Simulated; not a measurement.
# ScN, r2SCAN: a self-consistent calculation at fixed positions

Program: an electronic-structure code (development build), plane waves with its own PAW datasets. The cell is strained, with displaced atoms. It was generated, and needn't be a real material.

## Input

Lengths are in Å, energies in eV and positions fractional. Keys for the starting density, mixing and convergence are left out.

```yaml
crystal:
  lattice:
    - [-0.067034, 2.345613, 2.173043]
    - [2.054306, 0.106246, 1.999762]
    - [2.226783, 2.344809, -0.06623]
  atoms:
    - { symbol: Sc, position: [0.018884, 0.0607, 0.996953] }
    - { symbol: "N", position: [0.538468, 0.526649, 0.446605] }
kpoints:
  mp_grid: { grid: [7, 8, 7], shift: [0.0, 0.5, 0.5] }
magnetization:
  spin_polarized: false
scf:
  occupations: { method: fermi_dirac }
  lower_state_search: "off"
hamiltonian:
  pseudopotentials: { kind: paw }
  xc: r2scan
basis:
  ecutwfc: 500
```

## Result

- Free energy: -2529.2589 eV per cell, -1264.6294 eV per atom (its zero depends on the PAW datasets)
- Energy extrapolated to zero smearing: -2529.2587 eV per cell
- Valence electrons: 16
- k-points at the start of the run: 196
- Spin: not polarised

Electrons near each atom are the smooth valence density's integral over a sphere (radii in Å: Sc 1.40, N 1.02). The spheres may overlap, only waves up to 11 Å⁻¹ are summed, and the values aren't ionic charges.

| Atom | Electrons |
|---|---|
| Sc 1 | 10.28 |
| N 2 | 5.07 |

Long-wave Fourier components of the smooth valence density, as the integral over the cell of the density times exp(-iG·r), in electrons:

| h k l | d, Å | Re | Im |
|---|---|---|---|
| 1 0 0 | 2.627 | 2.53 | 0.09 |
| 0 0 1 | 2.623 | 2.66 | -0.94 |
| 1 1 1 | 2.506 | 1.79 | -2.28 |
| 0 1 0 | 2.353 | 1.97 | -1.42 |
| 1 0 1 | 2.288 | 7.54 | -0.22 |
| 0 1 1 | 2.162 | 6.63 | -1.15 |
| 1 1 0 | 2.108 | 5.99 | -3.03 |
| 1 1 2 | 1.613 | 3.73 | -0.89 |
| 1 0 -1 | 1.602 | 3.72 | -1.05 |
| 2 1 1 | 1.592 | 3.40 | -1.91 |
| 1 -1 0 | 1.532 | 3.49 | 0.54 |
| 0 1 -1 | 1.511 | 3.14 | -1.44 |
| 1 2 1 | 1.431 | 2.19 | -1.77 |
| 2 1 2 | 1.387 | 0.84 | -1.09 |

This state isn't known to be the ground state.
